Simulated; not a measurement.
# Zr2Mo4, r2SCAN: a self-consistent calculation at fixed positions

Program: an electronic-structure code (development build), plane waves with its own PAW datasets. The cell is strained, with displaced atoms. It was generated, and needn't be a real material.

## Input

Lengths are in Å, energies in eV and positions fractional. Keys for the starting density, mixing and convergence are left out.

```yaml
crystal:
  lattice:
    - [-0.001506, 3.817591, 3.813338]
    - [3.816712, -0.00234, 3.814173]
    - [3.814821, 3.816535, -0.00045]
  atoms:
    - { symbol: Zr, position: [0.99256, 0.032423, 0.98073] }
    - { symbol: Zr, position: [0.266452, 0.221016, 0.240927] }
    - { symbol: Mo, position: [0.666797, 0.622362, 0.598614] }
    - { symbol: Mo, position: [0.101557, 0.602791, 0.641331] }
    - { symbol: Mo, position: [0.659685, 0.592852, 0.101141] }
    - { symbol: Mo, position: [0.584663, 0.120127, 0.6489] }
kpoints:
  mp_grid: { grid: [4, 4, 4], shift: [0.0, 0.0, 0.0] }
magnetization:
  spin_polarized: false
scf:
  occupations: { method: fermi_dirac }
  lower_state_search: "off"
hamiltonian:
  pseudopotentials: { kind: paw }
  xc: r2scan
basis:
  ecutwfc: 500
```

## Result

- Free energy: -28259.8712 eV per cell, -4709.9785 eV per atom (its zero depends on the PAW datasets)
- Energy extrapolated to zero smearing: -28259.7976 eV per cell
- Valence electrons: 80
- k-points at the start of the run: 36
- Spin: not polarised

Electrons near each atom are the smooth valence density's integral over a sphere (radii in Å: Zr 1.40, Mo 1.40). The spheres may overlap, only waves up to 11 Å⁻¹ are summed, and the values aren't ionic charges.

| Atom | Electrons |
|---|---|
| Zr 1 | 10.02 |
| Zr 2 | 9.94 |
| Mo 3 | 12.91 |
| Mo 4 | 13.01 |
| Mo 5 | 12.91 |
| Mo 6 | 12.85 |

Long-wave Fourier components of the smooth valence density, as the integral over the cell of the density times exp(-iG·r), in electrons:

| h k l | d, Å | Re | Im |
|---|---|---|---|
| 0 1 0 | 4.409 | -7.26 | 2.20 |
| 1 0 0 | 4.407 | -3.93 | 9.03 |
| 0 0 1 | 4.406 | -4.08 | 9.07 |
| 1 1 1 | 4.405 | -3.37 | -10.5 |
| 1 0 1 | 3.818 | 0.20 | 1.69 |
| 0 1 1 | 3.817 | 0.13 | -2.90 |
| 1 1 0 | 3.814 | -8.00 | -2.25 |
| 1 -1 0 | 2.700 | 9.18 | -6.44 |
| 0 1 -1 | 2.699 | 9.78 | -1.89 |
| 1 1 2 | 2.698 | 10.4 | -0.61 |
| 2 1 1 | 2.698 | 10.5 | 2.27 |
| 1 2 1 | 2.698 | 9.20 | 4.18 |
| 1 0 -1 | 2.698 | 9.67 | -0.61 |
| 1 -1 1 | 2.303 | 9.80 | -10.7 |

This state isn't known to be the ground state.
